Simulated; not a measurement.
# Na3Pd3Sb2, PBE: a self-consistent calculation at fixed positions

Program: an electronic-structure code (development build), plane waves with its own PAW datasets. The cell is a known structure type with other elements put in, at an estimated volume. It was generated, and needn't be a real material.

## Input

Lengths are in Å, energies in eV and positions fractional. Keys for the starting density, mixing and convergence are left out.

```yaml
crystal:
  lattice:
    - [5.599125, 0.0, 0.0]
    - [-2.799562, 4.848988, 0.0]
    - [-2.799562, 1.616329, 6.480214]
  atoms:
    - { symbol: Na, position: [0.5, 0.5, 0.5] }
    - { symbol: Pd, position: [0.5, 0.0, 0.0] }
    - { symbol: Pd, position: [0.0, 0.5, 0.0] }
    - { symbol: Pd, position: [0.5, 0.5, 0.0] }
    - { symbol: Sb, position: [0.2423, 0.7577, 0.7269] }
    - { symbol: Sb, position: [0.7577, 0.2423, 0.2731] }
    - { symbol: Na, position: [0.0807, 0.9193, 0.2421] }
    - { symbol: Na, position: [0.9193, 0.0807, 0.7579] }
kpoints:
  mp_grid: { grid: [4, 4, 3], shift: [0.0, 0.0, 0.5] }
magnetization:
  spin_polarized: false
scf:
  occupations: { method: fermi_dirac }
  lower_state_search: "off"
hamiltonian:
  pseudopotentials: { kind: paw }
  xc: pbe
basis:
  ecutwfc: 420
```

## Result

- Free energy: -38348.1763 eV per cell, -4793.5220 eV per atom (its zero depends on the PAW datasets)
- Energy extrapolated to zero smearing: -38348.1313 eV per cell
- Valence electrons: 111
- k-points at the start of the run: 17
- Spin: not polarised

Electrons near each atom are the smooth valence density's integral over a sphere (radii in Å: Na 1.40, Pd 1.40, Sb 1.40). The spheres may overlap, only waves up to 11 Å⁻¹ are summed, and the values aren't ionic charges.

| Atom | Electrons |
|---|---|
| Na 1 | 8.18 |
| Pd 2 | 17.58 |
| Pd 3 | 17.58 |
| Pd 4 | 17.57 |
| Sb 5 | 13.54 |
| Sb 6 | 13.54 |
| Na 7 | 8.31 |
| Na 8 | 8.31 |

Long-wave Fourier components of the smooth valence density, as its integral over the cell times exp(-iG·r), in electrons:

| h k l | d, Å | Re | Im |
|---|---|---|---|
| 0 0 1 | 6.480 | 37.7 | 0.00 |
| 1 0 0 | 4.705 | -8.01 | 0.00 |
| 1 -1 -1 | 4.705 | -8.01 | 0.00 |
| 0 1 0 | 4.705 | -8.01 | 0.00 |
| 1 0 -1 | 4.339 | -21.6 | 0.00 |
| 1 -1 0 | 4.339 | -21.6 | 0.00 |
| 0 1 1 | 4.339 | -21.6 | 0.00 |
| 1 0 1 | 3.433 | 7.25 | 0.00 |
| 1 -1 -2 | 3.433 | 7.24 | 0.00 |
| 0 1 -1 | 3.433 | 7.25 | 0.00 |
| 0 0 2 | 3.240 | 12.1 | 0.00 |
| 1 0 -2 | 3.033 | -24.9 | 0.00 |
| 0 1 2 | 3.033 | -24.9 | 0.00 |
| 1 -1 1 | 3.033 | -24.9 | 0.00 |

This state isn't known to be the ground state.
